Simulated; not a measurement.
# NaScTe2, PBE: a self-consistent calculation at fixed positions

Program: an electronic-structure code (development build), plane waves with its own PAW datasets. The cell is strained, with displaced atoms. It was generated, and needn't be a real material.

## Input

Lengths are in Å, energies in eV and positions fractional. Keys for the starting density, mixing and convergence are left out.

```yaml
crystal:
  lattice:
    - [4.257179, -0.006232, 0.017193]
    - [-2.133987, 3.656186, -0.016286]
    - [-2.099798, 1.205007, 7.607603]
  atoms:
    - { symbol: Na, position: [0.020672, 0.012355, 0.002393] }
    - { symbol: Sc, position: [0.473208, 0.486965, 0.49444] }
    - { symbol: Te, position: [0.230621, 0.764909, 0.726507] }
    - { symbol: Te, position: [0.763503, 0.244099, 0.280092] }
kpoints:
  mp_grid: { grid: [5, 5, 3], shift: [0.0, 0.5, 0.0] }
magnetization:
  spin_polarized: false
scf:
  occupations: { method: fermi_dirac }
  lower_state_search: "off"
hamiltonian:
  pseudopotentials: { kind: paw }
  xc: pbe
basis:
  ecutwfc: 420
```

## Result

- Free energy: -17586.8811 eV per cell, -4396.7203 eV per atom (its zero depends on the PAW datasets)
- Energy extrapolated to zero smearing: -17586.8803 eV per cell
- Valence electrons: 52
- k-points at the start of the run: 38
- Spin: not polarised

Electrons near each atom are the smooth valence density's integral over a sphere (radii in Å: Na 1.40, Sc 1.40, Te 1.40). The spheres may overlap, only waves up to 11 Å⁻¹ are summed, and the values aren't ionic charges.

| Atom | Electrons |
|---|---|
| Na 1 | 8.21 |
| Sc 2 | 9.37 |
| Te 3 | 14.19 |
| Te 4 | 14.22 |

Long-wave Fourier components of the smooth valence density, as its integral over the cell times exp(-iG·r), in electrons:

| h k l | d, Å | Re | Im |
|---|---|---|---|
| 0 0 1 | 7.619 | -6.31 | -0.34 |
| 0 0 2 | 3.809 | -6.74 | 1.18 |
| 1 -1 -1 | 3.631 | -0.11 | -0.65 |
| 1 0 0 | 3.630 | 2.21 | -2.09 |
| 0 1 0 | 3.610 | 1.35 | -1.19 |
| 1 -1 0 | 3.515 | -7.05 | -0.75 |
| 1 0 -1 | 3.492 | -7.34 | -0.70 |
| 0 1 1 | 3.475 | -7.18 | 1.21 |
| 1 0 1 | 3.097 | 31.5 | 0.28 |
| 0 1 -1 | 3.084 | 31.8 | -0.26 |
| 1 -1 -2 | 3.083 | 32.0 | 1.63 |
| 1 -1 1 | 2.881 | 6.54 | -1.01 |
| 1 0 -2 | 2.857 | 4.67 | -1.02 |
| 0 1 2 | 2.848 | 5.35 | -1.95 |

This state isn't known to be the ground state.
